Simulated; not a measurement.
# Au3CsS2, r2SCANh: a self-consistent calculation at fixed positions

Program: an electronic-structure code (development build), plane waves with its own PAW datasets. The cell is a known structure type with other elements put in, then strained and with its atoms displaced. It was generated, and needn't be a real material.

## Input

Lengths are in Å, energies in eV and positions fractional. Keys for the starting density, mixing and convergence are left out.

```yaml
crystal:
  lattice:
    - [6.012363, -0.037753, -0.185992]
    - [-3.038877, 5.313967, 0.01957]
    - [-0.158969, -0.072466, 5.002937]
  atoms:
    - { symbol: Au, position: [0.551982, 0.044873, 0.990436] }
    - { symbol: Au, position: [0.020155, 0.502322, 0.01295] }
    - { symbol: Au, position: [0.481142, 0.462207, 0.021727] }
    - { symbol: Cs, position: [0.969473, 0.993349, 0.529754] }
    - { symbol: S, position: [0.671627, 0.332603, 0.36637] }
    - { symbol: S, position: [0.316091, 0.667855, 0.659914] }
kpoints:
  mp_grid: { grid: [2, 2, 2], shift: [0, 0, 0] }
magnetization:
  spin_polarized: false
scf:
  occupations: { method: cold, width: 0.0459 }
hamiltonian:
  pseudopotentials: { kind: paw }
  xc: r2scanh
basis:
  ecutwfc: 500
```

## Result

The hybrid ran on the mesh above. Its free energy and density were then corrected to a 4×4×4 mesh, by adding the change that an r2SCAN run showed between the two meshes.

- Free energy: -46986.6816 eV per cell, -7831.1136 eV per atom (its zero depends on the PAW datasets)
- Valence electrons: 78
- k-points at the start of the run: 8
- Spin: not polarised

Electrons near each atom are the smooth valence density's integral over a sphere (radii in Å: Au 1.40, Cs 1.40, S 1.32). The spheres may overlap, only waves up to 11 Å⁻¹ are summed, and the values aren't ionic charges.

| Atom | Electrons |
|---|---|
| Au 1 | 17.86 |
| Au 2 | 17.81 |
| Au 3 | 17.85 |
| Cs 4 | 6.69 |
| S 5 | 5.35 |
| S 6 | 5.25 |

Long-wave Fourier components of the smooth valence density, as the integral over the cell of the density times exp(-iG·r), in electrons:

| h k l | d, Å | Re | Im |
|---|---|---|---|
| 0 1 0 | 5.293 | -14.8 | -7.77 |
| 1 -1 0 | 5.253 | -15.3 | 1.31 |
| 1 0 0 | 5.191 | -13.4 | 2.19 |
| 0 0 1 | 4.994 | 36.0 | -0.94 |
| 1 0 -1 | 3.729 | -19.4 | -0.88 |
| 1 -1 -1 | 3.695 | -10.7 | 1.58 |
| 0 1 -1 | 3.686 | -10.7 | -10.9 |
| 0 1 1 | 3.581 | -20.2 | -2.26 |
| 1 -1 1 | 3.548 | -19.5 | -0.78 |
| 1 0 1 | 3.482 | -10.6 | 0.73 |
| 1 -2 0 | 3.061 | -2.65 | 0.76 |
| 1 1 0 | 3.024 | -2.29 | 13.4 |
| 2 -1 0 | 3.002 | -4.44 | -0.10 |
| 1 1 -1 | 2.654 | -13.7 | 10.8 |

This state isn't known to be the ground state.
